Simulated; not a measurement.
# Mg2Pd4Tb3, a composed functional: a self-consistent calculation at fixed positions

Program: an electronic-structure code (development build), plane waves with its own PAW datasets. The cell is a crystal's, with a point defect. It was generated, and needn't be a real material.

## Input

Lengths are in Å, energies in eV and positions fractional. Keys for the starting density, mixing and convergence are left out.

```yaml
crystal:
  lattice:
    - [7.736275, -0.024006, -0.032218]
    - [-0.024006, 7.670606, -0.047167]
    - [-0.016078, -0.023538, 3.850168]
  atoms:
    - { symbol: Mg, position: [0.944839, 0.021923, 0.954102] }
    - { symbol: Mg, position: [0.507288, 0.49121, 0.094899] }
    - { symbol: Pd, position: [0.400389, 0.857995, 0.987621] }
    - { symbol: Pd, position: [0.117718, 0.358532, 0.958372] }
    - { symbol: Pd, position: [0.639804, 0.114704, 0.02146] }
    - { symbol: Pd, position: [0.927216, 0.598693, 0.089682] }
    - { symbol: Tb, position: [0.17297, 0.712857, 0.511173] }
    - { symbol: Tb, position: [0.80964, 0.386264, 0.564033] }
    - { symbol: Tb, position: [0.682382, 0.85251, 0.502205] }
kpoints:
  mp_grid: { grid: [3, 3, 5], shift: [0.5, 0.0, 0.0] }
magnetization:
  spin_polarized: false
scf:
  occupations: { method: fermi_dirac }
  lower_state_search: "off"
hamiltonian:
  pseudopotentials: { kind: paw }
  xc:
    exchange: { pbe: { weight: 1.0, kappa: 1.097, mu: 0.1899 } }
    correlation: { pbe: { weight: 1.0, beta: 0.0329 } }
basis:
  ecutwfc: 420
```

## Result

- Free energy: -61519.9435 eV per cell, -6835.5493 eV per atom (its zero depends on the PAW datasets)
- Energy extrapolated to zero smearing: -61518.6374 eV per cell
- Valence electrons: 149
- k-points at the start of the run: 23
- Spin: not polarised

Electrons near each atom are the smooth valence density's integral over a sphere (radii in Å: Mg 1.40, Pd 1.40, Tb 1.40). The spheres may overlap, only waves up to 11 Å⁻¹ are summed, and the values aren't ionic charges.

| Atom | Electrons |
|---|---|
| Mg 1 | 9.01 |
| Mg 2 | 8.83 |
| Pd 3 | 17.31 |
| Pd 4 | 17.26 |
| Pd 5 | 17.36 |
| Pd 6 | 17.57 |
| Tb 7 | 16.94 |
| Tb 8 | 17.00 |
| Tb 9 | 16.95 |

Long-wave Fourier components of the smooth valence density, as its integral over the cell times exp(-iG·r), in electrons:

| h k l | d, Å | Re | Im |
|---|---|---|---|
| 1 0 0 | 7.736 | 9.85 | 19.3 |
| 0 1 0 | 7.670 | -7.82 | 16.2 |
| 1 -1 0 | 5.464 | -42.7 | 14.3 |
| 1 1 0 | 5.430 | -12.5 | 1.01 |
| 2 0 0 | 3.868 | -1.72 | -11.1 |
| 0 0 1 | 3.850 | 26.3 | -0.24 |
| 0 2 0 | 3.835 | 1.61 | 19.4 |
| 2 -1 0 | 3.462 | 4.86 | -5.99 |
| 1 0 -1 | 3.458 | -6.66 | -14.7 |
| 0 1 -1 | 3.458 | -0.98 | -23.2 |
| 2 1 0 | 3.445 | -14.0 | -6.86 |
| 1 -2 0 | 3.445 | -4.35 | 27.4 |
| 1 0 1 | 3.435 | -1.30 | -4.76 |
| 1 2 0 | 3.427 | 2.69 | 8.52 |

This state isn't known to be the ground state.
